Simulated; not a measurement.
# Sn2Se3Mg, r2SCAN: a self-consistent calculation at fixed positions

Program: an electronic-structure code (development build), plane waves with its own PAW datasets. The cell is a crystal's, with a point defect. It was generated, and needn't be a real material.

## Input

Lengths are in Å, energies in eV and positions fractional. Keys for the starting density, mixing and convergence are left out.

```yaml
crystal:
  lattice:
    - [1.62213, 2.902596, 0.029084]
    - [-1.819608, 3.01661, 0.043614]
    - [-0.057714, 0.166705, 13.361914]
  atoms:
    - { symbol: Sn, position: [0.244235, 0.299652, 0.234982] }
    - { symbol: Sn, position: [0.689562, 0.607992, 0.734783] }
    - { symbol: Se, position: [0.37536, 0.331579, 0.628373] }
    - { symbol: Se, position: [0.739772, 0.706137, 0.114919] }
    - { symbol: Mg, position: [0.343448, 0.29859, 0.86218] }
    - { symbol: Se, position: [0.66956, 0.6695, 0.405928] }
kpoints:
  mp_grid: { grid: [6, 6, 2], shift: [0.5, 0.5, 0.5] }
magnetization:
  spin_polarized: false
scf:
  occupations: { method: cold, width: 0.0138 }
  lower_state_search: "off"
hamiltonian:
  pseudopotentials: { kind: paw }
  xc: r2scan
basis:
  ecutwfc: 500
```

## Result

- Free energy: -30433.8387 eV per cell, -5072.3065 eV per atom (its zero depends on the PAW datasets)
- Energy extrapolated to zero smearing: -30433.8387 eV per cell
- Valence electrons: 86
- k-points at the start of the run: 36
- Spin: not polarised

Electrons near each atom are the smooth valence density's integral over a sphere (radii in Å: Sn 1.40, Se 1.40, Mg 1.40). The spheres may overlap, only waves up to 11 Å⁻¹ are summed, and the values aren't ionic charges.

| Atom | Electrons |
|---|---|
| Sn 1 | 12.47 |
| Sn 2 | 12.85 |
| Se 3 | 15.43 |
| Se 4 | 15.35 |
| Mg 5 | 9.08 |
| Se 6 | 14.75 |

Long-wave Fourier components of the smooth valence density, as its integral over the cell times exp(-iG·r), in electrons:

| h k l | d, Å | Re | Im |
|---|---|---|---|
| 0 0 1 | 13.359 | -5.80 | -0.39 |
| 0 0 2 | 6.679 | -18.7 | -11.2 |
| 0 0 3 | 4.453 | -2.00 | -11.2 |
| 0 0 4 | 3.340 | -21.7 | 10.1 |
| 0 1 0 | 3.060 | -24.9 | 1.22 |
| 0 1 1 | 2.995 | 16.3 | -3.30 |
| 0 1 -1 | 2.970 | -6.62 | 5.44 |
| 1 1 0 | 2.954 | -33.2 | -2.34 |
| 1 1 1 | 2.899 | -13.4 | 11.7 |
| 1 0 0 | 2.888 | -19.8 | 6.16 |
| 1 1 -1 | 2.870 | 5.07 | -7.55 |
| 1 0 1 | 2.826 | 13.6 | -7.72 |
| 1 0 -1 | 2.820 | -0.21 | 8.41 |
| 0 1 2 | 2.802 | 5.02 | 11.4 |

This state isn't known to be the ground state.
